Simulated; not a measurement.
# Re2O4ClTb, r2SCAN: a self-consistent calculation at fixed positions

Program: an electronic-structure code (development build), plane waves with its own PAW datasets. The cell is a known structure type with other elements put in, at an estimated volume. It was generated, and needn't be a real material.

## Input

Lengths are in Å, energies in eV and positions fractional. Keys for the starting density, mixing and convergence are left out.

```yaml
crystal:
  lattice:
    - [3.52294, 0.0, 0.0]
    - [0.0, 3.52294, 0.0]
    - [0.0, 0.0, 8.109262]
  atoms:
    - { symbol: Re, position: [0.5, 0.5, 0.7172] }
    - { symbol: Re, position: [0.5, 0.5, 0.2828] }
    - { symbol: O, position: [0.5, 0.0, 0.842] }
    - { symbol: O, position: [0.0, 0.5, 0.842] }
    - { symbol: O, position: [0.5, 0.0, 0.158] }
    - { symbol: O, position: [0.0, 0.5, 0.158] }
    - { symbol: Cl, position: [0.0, 0.0, 0.5] }
    - { symbol: Tb, position: [0.0, 0.0, 0.0] }
kpoints:
  mp_grid: { grid: [5, 5, 3], shift: [0.0, 0.0, 0.5] }
magnetization:
  spin_polarized: false
scf:
  occupations: { method: fermi_dirac, width: 0.0286 }
  lower_state_search: standard
hamiltonian:
  pseudopotentials: { kind: paw }
  xc: r2scan
basis:
  ecutwfc: 500
```

## Result

- Free energy: -35069.2106 eV per cell, -4383.6513 eV per atom (its zero depends on the PAW datasets)
- Energy extrapolated to zero smearing: -35069.2048 eV per cell
- Valence electrons: 80
- k-points at the start of the run: 38 (the crystal's symmetry wasn't imposed)
- Spin: not polarised

Electrons near each atom are the smooth valence density's integral over a sphere (radii in Å: Re 1.40, O 0.95, Cl 1.28, Tb 1.40). The spheres may overlap, only waves up to 11 Å⁻¹ are summed, and the values aren't ionic charges.

| Atom | Electrons |
|---|---|
| Re 1 | 13.73 |
| Re 2 | 13.73 |
| O 3 | 5.87 |
| O 4 | 5.87 |
| O 5 | 5.87 |
| O 6 | 5.87 |
| Cl 7 | 6.17 |
| Tb 8 | 17.50 |

Long-wave Fourier components of the smooth valence density, as its integral over the cell times exp(-iG·r), in electrons:

| h k l | d, Å | Re | Im |
|---|---|---|---|
| 0 0 1 | 8.109 | 18.2 | 0.00 |
| 0 0 2 | 4.055 | -8.56 | 0.00 |
| 0 1 0 | 3.523 | -1.67 | 0.00 |
| 1 0 0 | 3.523 | -1.68 | 0.00 |
| 0 1 1 | 3.231 | 12.1 | 0.00 |
| 0 1 -1 | 3.231 | 12.1 | 0.00 |
| 1 0 1 | 3.231 | 12.1 | 0.00 |
| 1 0 -1 | 3.231 | 12.1 | 0.00 |
| 0 0 3 | 2.703 | -0.65 | 0.00 |
| 0 1 2 | 2.659 | 26.4 | 0.00 |
| 0 1 -2 | 2.659 | 26.4 | 0.00 |
| 1 0 2 | 2.659 | 26.4 | 0.00 |
| 1 0 -2 | 2.659 | 26.4 | 0.00 |
| 1 1 0 | 2.491 | 10.2 | 0.00 |

This state isn't known to be the ground state.
